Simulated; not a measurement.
# La4Sb4Au4, r2SCAN: a self-consistent calculation at fixed positions

Program: an electronic-structure code (development build), plane waves with its own PAW datasets. The cell is a known structure type with other elements put in, then strained and with its atoms displaced. It was generated, and needn't be a real material.

## Input

Lengths are in Å, energies in eV and positions fractional. Keys for the starting density, mixing and convergence are left out.

```yaml
crystal:
  lattice:
    - [2.358628, 4.090215, 0.012325]
    - [-4.736366, 0.011028, -0.00745]
    - [0.026804, 0.035728, 17.09964]
  atoms:
    - { symbol: La, position: [0.983157, 0.985547, 0.999407] }
    - { symbol: La, position: [0.029882, 0.012777, 0.493286] }
    - { symbol: Sb, position: [0.705305, 0.34843, 0.1054] }
    - { symbol: Sb, position: [0.309996, 0.644038, 0.605749] }
    - { symbol: Sb, position: [0.633685, 0.318937, 0.393681] }
    - { symbol: Sb, position: [0.295693, 0.658983, 0.886283] }
    - { symbol: Au, position: [0.69719, 0.353831, 0.65937] }
    - { symbol: Au, position: [0.321451, 0.663792, 0.156478] }
    - { symbol: Au, position: [0.652672, 0.332555, 0.840802] }
    - { symbol: Au, position: [0.348397, 0.713002, 0.343809] }
    - { symbol: La, position: [0.989956, 0.997884, 0.249757] }
    - { symbol: La, position: [0.01118, 0.959719, 0.741626] }
kpoints:
  mp_grid: { grid: [5, 5, 1], shift: [0.0, 0.5, 0.5] }
magnetization:
  spin_polarized: false
scf:
  occupations: { method: gaussian, width: 0.0115 }
  lower_state_search: "off"
hamiltonian:
  pseudopotentials: { kind: paw }
  xc: r2scan
basis:
  ecutwfc: 500
```

## Result

- Free energy: -103721.7025 eV per cell, -8643.4752 eV per atom (its zero depends on the PAW datasets)
- Energy extrapolated to zero smearing: -103721.7025 eV per cell
- Valence electrons: 180
- k-points at the start of the run: 13
- Spin: not polarised

Electrons near each atom are the smooth valence density's integral over a sphere (radii in Å: La 1.40, Sb 1.40, Au 1.40). The spheres may overlap, only waves up to 11 Å⁻¹ are summed, and the values aren't ionic charges.

| Atom | Electrons |
|---|---|
| La 1 | 8.13 |
| La 2 | 8.17 |
| Sb 3 | 13.22 |
| Sb 4 | 13.22 |
| Sb 5 | 13.26 |
| Sb 6 | 13.19 |
| Au 7 | 17.96 |
| Au 8 | 17.91 |
| Au 9 | 17.90 |
| Au 10 | 17.93 |
| La 11 | 8.14 |
| La 12 | 8.18 |

Long-wave Fourier components of the smooth valence density, as its integral over the cell times exp(-iG·r), in electrons:

| h k l | d, Å | Re | Im |
|---|---|---|---|
| 0 0 1 | 17.099 | -0.96 | 0.52 |
| 0 0 2 | 8.550 | -16.7 | 0.17 |
| 0 0 3 | 5.700 | -0.22 | -3.50 |
| 0 0 4 | 4.275 | -55.8 | 0.35 |
| 0 1 0 | 4.109 | -27.0 | 3.06 |
| 1 0 0 | 4.096 | -21.7 | -1.90 |
| 1 -1 0 | 4.092 | -32.3 | -5.27 |
| 0 1 -1 | 3.995 | -20.0 | 6.49 |
| 0 1 1 | 3.994 | 15.5 | -5.79 |
| 1 0 1 | 3.987 | -13.4 | 4.99 |
| 1 -1 1 | 3.984 | 18.1 | 1.72 |
| 1 0 -1 | 3.979 | 19.8 | -0.75 |
| 1 -1 -1 | 3.975 | -20.9 | 0.01 |
| 0 1 -2 | 3.704 | 5.62 | -9.76 |

This state isn't known to be the ground state.
